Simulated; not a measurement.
# Ag2O2Ni, HSE06: a self-consistent calculation at fixed positions

Program: an electronic-structure code (development build), plane waves with its own PAW datasets. The cell is strained, with displaced atoms. It was generated, and needn't be a real material.

## Input

Lengths are in Å, energies in eV and positions fractional. Keys for the starting density, mixing and convergence are left out.

```yaml
crystal:
  lattice:
    - [2.891293, -0.021454, 0.086743]
    - [-1.464227, 2.48825, -0.04495]
    - [-1.212858, 0.831546, 7.710994]
  atoms:
    - { symbol: Ag, position: [0.245531, 0.81189, 0.616025] }
    - { symbol: Ag, position: [0.866367, 0.272608, 0.351485] }
    - { symbol: O, position: [0.40078, 0.65373, 0.120692] }
    - { symbol: O, position: [0.618547, 0.405486, 0.867478] }
    - { symbol: Ni, position: [0.980487, 0.020223, 0.000988], spin: 2.0 }
kpoints:
  mp_grid: { grid: [7, 7, 3], shift: [0, 0, 0] }
magnetization:
  spin_polarized: true
scf:
  occupations: { method: fermi_dirac }
hamiltonian:
  pseudopotentials: { kind: paw }
  xc: hse06
basis:
  ecutwfc: 420
```

## Result

- Free energy: -22156.7087 eV per cell, -4431.3417 eV per atom (its zero depends on the PAW datasets)
- Energy extrapolated to zero smearing: -22156.6969 eV per cell
- Valence electrons: 68
- k-points at the start of the run: 74
- Spin: collinear
- Total spin moment of the cell: about 1.1 μB

Electrons near each atom are the smooth valence density's integral over a sphere (radii in Å: Ag 1.40, O 0.95, Ni 1.38). The spheres may overlap, only waves up to 11 Å⁻¹ are summed, and the values aren't ionic charges. The spin moments are the program's own, from other spheres that don't overlap.

| Atom | Electrons | Spin moment, μB |
|---|---|---|
| Ag 1 | 18.17 | 0.00 |
| Ag 2 | 18.25 | 0.00 |
| O 3 | 5.80 | 0.03 |
| O 4 | 5.68 | 0.02 |
| Ni 5 | 18.73 | 0.92 |

Long-wave Fourier components of the smooth valence density, as the integral over the cell of the density times exp(-iG·r), in electrons:

| h k l | d, Å | Re | Im |
|---|---|---|---|
| 0 0 1 | 7.744 | 1.33 | -2.23 |
| 0 0 2 | 3.872 | 12.2 | -0.69 |
| 0 0 3 | 2.581 | 23.5 | 4.46 |
| 1 -1 -1 | 2.482 | 11.9 | 1.69 |
| 1 -1 0 | 2.481 | -6.26 | 4.73 |
| 1 0 0 | 2.478 | 13.6 | -0.92 |
| 0 1 0 | 2.463 | 9.19 | -1.21 |
| 0 1 1 | 2.422 | -5.05 | 1.21 |
| 1 0 -1 | 2.399 | -6.41 | 10.1 |
| 1 0 1 | 2.324 | 12.9 | -0.63 |
| 0 1 -1 | 2.279 | 16.5 | -4.41 |
| 1 -1 -2 | 2.261 | 14.5 | -0.51 |
| 1 -1 1 | 2.260 | 35.0 | 3.95 |
| 0 1 2 | 2.186 | 34.3 | -3.21 |

This state isn't known to be the ground state.
